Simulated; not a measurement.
# Sr2Cu2S4, a composed functional: a self-consistent calculation at fixed positions

Program: an electronic-structure code (development build), plane waves with its own PAW datasets. The cell is a known structure type with other elements put in, at an estimated volume. It was generated, and needn't be a real material.

## Input

Lengths are in Å, energies in eV and positions fractional. Keys for the starting density, mixing and convergence are left out.

```yaml
crystal:
  lattice:
    - [4.46693664, 0.0, 0.0]
    - [0.0, 8.72972067, 0.0]
    - [-0.03350446, 0.0, 4.46387909]
  atoms:
    - { symbol: Sr, position: [0.75, 0.1976, 0.75] }
    - { symbol: Sr, position: [0.25, 0.8024, 0.25] }
    - { symbol: Cu, position: [0.75, 0.5938, 0.75] }
    - { symbol: Cu, position: [0.25, 0.4062, 0.25] }
    - { symbol: S, position: [0.75, 0.849, 0.75] }
    - { symbol: S, position: [0.25, 0.151, 0.25] }
    - { symbol: S, position: [0.75, 0.5, 0.25] }
    - { symbol: S, position: [0.25, 0.5, 0.75] }
kpoints:
  mp_grid: { grid: [4, 2, 4], shift: [0.5, 0.0, 0.0] }
magnetization:
  spin_polarized: false
scf:
  occupations: { method: cold, width: 0.1326 }
  lower_state_search: "off"
hamiltonian:
  pseudopotentials: { kind: paw }
  xc:
    exchange: { pbe: { weight: 1.0, kappa: 0.96, mu: 0.2215 } }
    correlation: pbesol
basis:
  ecutwfc: 420
```

## Result

- Free energy: -24009.3534 eV per cell, -3001.1692 eV per atom (its zero depends on the PAW datasets)
- Energy extrapolated to zero smearing: -24009.3594 eV per cell
- Valence electrons: 82
- k-points at the start of the run: 16
- Spin: not polarised

Electrons near each atom are the smooth valence density's integral over a sphere (radii in Å: Sr 1.40, Cu 1.40, S 1.32). The spheres may overlap, only waves up to 11 Å⁻¹ are summed, and the values aren't ionic charges.

| Atom | Electrons |
|---|---|
| Sr 1 | 7.95 |
| Sr 2 | 7.95 |
| Cu 3 | 18.80 |
| Cu 4 | 18.80 |
| S 5 | 5.37 |
| S 6 | 5.37 |
| S 7 | 5.38 |
| S 8 | 5.38 |

Long-wave Fourier components of the smooth valence density, as its integral over the cell times exp(-iG·r), in electrons:

| h k l | d, Å | Re | Im |
|---|---|---|---|
| 0 1 0 | 8.730 | -29.1 | 0.00 |
| 0 2 0 | 4.365 | 7.81 | 0.00 |
| 1 1 0 | 3.977 | -12.8 | 0.00 |
| 1 -1 0 | 3.977 | 12.8 | 0.00 |
| 0 1 1 | 3.974 | -12.8 | 0.00 |
| 0 1 -1 | 3.974 | 12.8 | 0.00 |
| 1 0 -1 | 3.169 | 39.6 | 0.00 |
| 1 0 1 | 3.146 | -39.4 | 0.00 |
| 1 2 0 | 3.122 | 27.8 | 0.00 |
| 1 -2 0 | 3.122 | -27.8 | 0.00 |
| 0 2 1 | 3.121 | 27.7 | 0.00 |
| 0 2 -1 | 3.121 | -27.7 | 0.00 |
| 1 1 -1 | 2.979 | -12.8 | 0.00 |
| 1 -1 -1 | 2.979 | -12.8 | 0.00 |

This state isn't known to be the ground state.
